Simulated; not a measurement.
# SH2, r2SCAN: a self-consistent calculation at fixed positions

Program: an electronic-structure code (development build), plane waves with its own PAW datasets. The system is an isolated atom, molecule or cluster in a periodic box.

## Input

Lengths are in Å, energies in eV and positions fractional. Keys for the starting density, mixing and convergence are left out.

```yaml
crystal:
  lattice:
    - [12.352921, 0.0, 0.0]
    - [0.0, 12.040158, 0.0]
    - [0.0, 0.0, 11.557642]
  atoms:
    - { symbol: S, position: [0.466161716, 0.528799852, 0.534965796] }
    - { symbol: H, position: [0.435095375, 0.44639769, 0.465034204] }
    - { symbol: H, position: [0.564904625, 0.55360231, 0.519693142] }
kpoints:
  mp_grid: { grid: [1, 1, 1], shift: [0.0, 0.0, 0.0] }
magnetization:
  spin_polarized: false
scf:
  occupations: { method: fermi_dirac, width: 0.0367 }
  lower_state_search: "off"
hamiltonian:
  pseudopotentials: { kind: paw }
  xc: r2scan
basis:
  ecutwfc: 500
```

## Result

- Free energy: -937.6500 eV per cell, -312.5500 eV per atom (its zero depends on the PAW datasets)
- Energy extrapolated to zero smearing: -937.6500 eV per cell
- Valence electrons: 8
- k-points at the start of the run: 1
- Spin: not polarised

Electrons near each atom are the smooth valence density's integral over a sphere (radii in Å: S 1.32, H 0.66). The spheres may overlap, only waves up to 11 Å⁻¹ are summed, and the values aren't ionic charges.

| Atom | Electrons |
|---|---|
| S 1 | 5.72 |
| H 2 | 0.76 |
| H 3 | 0.83 |

Long-wave Fourier components of the smooth valence density, as its integral over the cell times exp(-iG·r), in electrons:

| h k l | d, Å | Re | Im |
|---|---|---|---|
| 1 0 0 | 12.353 | -7.39 | -1.27 |
| 0 1 0 | 12.040 | -7.42 | 1.07 |
| 0 0 1 | 11.558 | -7.40 | 1.21 |
| 1 1 0 | 8.622 | 6.91 | 0.18 |
| 1 -1 0 | 8.622 | 6.80 | 2.16 |
| 1 0 1 | 8.440 | 6.98 | 0.03 |
| 1 0 -1 | 8.440 | 6.68 | 2.28 |
| 0 1 1 | 8.338 | 6.61 | -2.13 |
| 0 1 -1 | 8.338 | 7.12 | 0.14 |
| 1 1 1 | 6.911 | -6.29 | 0.96 |
| 1 1 -1 | 6.911 | -6.48 | -1.26 |
| 1 -1 1 | 6.911 | -6.68 | -0.98 |
| 1 -1 -1 | 6.911 | -5.92 | -2.99 |
| 2 0 0 | 6.176 | 5.78 | 2.13 |

This state isn't known to be the ground state.
